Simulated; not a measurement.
# YV2O8K3, r2SCAN: a self-consistent calculation at fixed positions

Program: an electronic-structure code (development build), plane waves with its own PAW datasets. The cell is strained, with displaced atoms. It was generated, and needn't be a real material.

## Input

Lengths are in Å, energies in eV and positions fractional. Keys for the starting density, mixing and convergence are left out.

```yaml
crystal:
  lattice:
    - [6.04963083, 0.0247522, 0.13532476]
    - [-3.00337937, 4.89455963, -0.13655331]
    - [0.17532311, -0.1030607, 7.76213812]
  atoms:
    - { symbol: "Y", position: [0.99815997, 0.9878884, 0.50717962] }
    - { symbol: V, position: [0.66844528, 0.33041862, 0.75548181] }
    - { symbol: V, position: [0.34236354, 0.67352863, 0.25774349] }
    - { symbol: O, position: [0.65156027, 0.32026586, 0.96275336] }
    - { symbol: O, position: [0.33198245, 0.66736394, 0.04377229] }
    - { symbol: O, position: [0.3473624, 0.17235003, 0.66610202] }
    - { symbol: O, position: [0.83950621, 0.18184293, 0.67689637] }
    - { symbol: O, position: [0.82166068, 0.64690943, 0.67174676] }
    - { symbol: O, position: [0.18835511, 0.34706891, 0.32744783] }
    - { symbol: O, position: [0.17483292, 0.81648151, 0.32669761] }
    - { symbol: O, position: [0.64230839, 0.82506178, 0.32272057] }
    - { symbol: K, position: [0.6646881, 0.32765579, 0.29640991] }
    - { symbol: K, position: [0.3321575, 0.66921843, 0.71307326] }
    - { symbol: K, position: [0.99600231, 0.99577391, 0.99138108] }
kpoints:
  mp_grid: { grid: [4, 4, 3], shift: [0.0, 0.0, 0.0] }
magnetization:
  spin_polarized: false
scf:
  occupations: { method: fermi_dirac }
  lower_state_search: "off"
hamiltonian:
  pseudopotentials: { kind: paw }
  xc: r2scan
basis:
  ecutwfc: 500
```

## Result

- Free energy: -18887.5432 eV per cell, -1349.1102 eV per atom (its zero depends on the PAW datasets)
- Energy extrapolated to zero smearing: -18887.5432 eV per cell
- Valence electrons: 112
- k-points at the start of the run: 26
- Spin: not polarised

Electrons near each atom are the smooth valence density's integral over a sphere (radii in Å: Y 1.40, V 1.40, O 0.95, K 1.40). The spheres may overlap, only waves up to 11 Å⁻¹ are summed, and the values aren't ionic charges.

| Atom | Electrons |
|---|---|
| Y 1 | 9.08 |
| V 2 | 14.90 |
| V 3 | 15.50 |
| O 4 | 5.77 |
| O 5 | 5.73 |
| O 6 | 5.72 |
| O 7 | 5.78 |
| O 8 | 5.81 |
| O 9 | 5.77 |
| O 10 | 5.83 |
| O 11 | 5.82 |
| K 12 | 7.86 |
| K 13 | 7.86 |
| K 14 | 7.79 |

Long-wave Fourier components of the smooth valence density, as its integral over the cell times exp(-iG·r), in electrons:

| h k l | d, Å | Re | Im |
|---|---|---|---|
| 0 0 1 | 7.754 | -10.7 | 0.54 |
| 1 0 0 | 5.168 | -5.75 | -0.49 |
| 1 -1 0 | 5.125 | -4.83 | -0.13 |
| 0 1 0 | 4.905 | -3.79 | 0.57 |
| 1 -1 1 | 4.383 | 11.9 | 0.83 |
| 1 0 1 | 4.349 | -23.8 | 3.16 |
| 1 0 -1 | 4.253 | 11.9 | -1.48 |
| 0 1 -1 | 4.198 | -23.3 | -1.14 |
| 1 -1 -1 | 4.176 | -23.5 | -0.13 |
| 0 1 1 | 4.095 | 12.9 | -0.26 |
| 0 0 2 | 3.877 | -25.3 | 1.59 |
| 1 -1 2 | 3.173 | 18.9 | -2.83 |
| 1 0 2 | 3.138 | 17.0 | -1.59 |
| 0 1 -2 | 3.083 | 16.3 | 0.22 |

This state isn't known to be the ground state.
